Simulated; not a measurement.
# Hg2Y2Se8, r2SCAN: a self-consistent calculation at fixed positions

Program: an electronic-structure code (development build), plane waves with its own PAW datasets. The cell is a known structure type with other elements put in, then strained and with its atoms displaced. It was generated, and needn't be a real material.

## Input

Lengths are in Å, energies in eV and positions fractional. Keys for the starting density, mixing and convergence are left out.

```yaml
crystal:
  lattice:
    - [4.07713, -0.002888, -0.001934]
    - [2.043803, -7.380088, -0.044757]
    - [0.005013, -0.062563, -10.542721]
  atoms:
    - { symbol: Hg, position: [0.463325, 0.059902, 0.75935] }
    - { symbol: Hg, position: [0.465968, 0.967077, 0.261061] }
    - { symbol: "Y", position: [0.956447, 0.015832, 0.004312] }
    - { symbol: "Y", position: [0.975839, 0.02499, 0.496021] }
    - { symbol: Se, position: [0.751483, 0.498028, 0.737654] }
    - { symbol: Se, position: [0.206538, 0.495672, 0.273134] }
    - { symbol: Se, position: [0.424181, 0.221308, 0.940812] }
    - { symbol: Se, position: [0.627268, 0.75785, 0.440105] }
    - { symbol: Se, position: [0.594236, 0.752362, 0.051782] }
    - { symbol: Se, position: [0.440465, 0.242157, 0.562533] }
    - { symbol: Se, position: [0.097729, 0.857763, 0.740354] }
    - { symbol: Se, position: [0.916435, 0.129502, 0.244701] }
kpoints:
  mp_grid: { grid: [5, 3, 2], shift: [0.5, 0.0, 0.5] }
magnetization:
  spin_polarized: false
scf:
  occupations: { method: fermi_dirac }
  lower_state_search: "off"
hamiltonian:
  pseudopotentials: { kind: paw }
  xc: r2scan
basis:
  ecutwfc: 500
```

## Result

- Free energy: -79202.0468 eV per cell, -6600.1706 eV per atom (its zero depends on the PAW datasets)
- Energy extrapolated to zero smearing: -79201.8229 eV per cell
- Valence electrons: 190
- k-points at the start of the run: 15
- Spin: not polarised

Electrons near each atom are the smooth valence density's integral over a sphere (radii in Å: Hg 1.40, Y 1.40, Se 1.40). The spheres may overlap, only waves up to 11 Å⁻¹ are summed, and the values aren't ionic charges.

| Atom | Electrons |
|---|---|
| Hg 1 | 19.02 |
| Hg 2 | 19.02 |
| Y 3 | 9.06 |
| Y 4 | 9.00 |
| Se 5 | 14.55 |
| Se 6 | 14.52 |
| Se 7 | 15.43 |
| Se 8 | 15.02 |
| Se 9 | 14.93 |
| Se 10 | 15.18 |
| Se 11 | 15.13 |
| Se 12 | 15.48 |

Long-wave Fourier components of the smooth valence density, as its integral over the cell times exp(-iG·r), in electrons:

| h k l | d, Å | Re | Im |
|---|---|---|---|
| 0 0 1 | 10.542 | -3.61 | 0.50 |
| 0 1 0 | 7.378 | 47.4 | -4.83 |
| 0 1 1 | 6.079 | 12.8 | -2.10 |
| 0 1 -1 | 6.011 | -4.57 | 0.67 |
| 0 0 2 | 5.271 | -30.2 | 4.14 |
| 0 1 2 | 4.313 | -4.63 | 3.69 |
| 0 1 -2 | 4.265 | -3.60 | -0.16 |
| 1 1 0 | 3.931 | -24.0 | -0.54 |
| 1 0 0 | 3.929 | -33.4 | 1.50 |
| 0 2 0 | 3.689 | 9.14 | -10.6 |
| 1 1 1 | 3.688 | -5.42 | 0.41 |
| 1 0 -1 | 3.684 | -0.97 | 5.34 |
| 1 1 -1 | 3.679 | 4.94 | -5.79 |
| 1 0 1 | 3.679 | -3.15 | -6.59 |

This state isn't known to be the ground state.
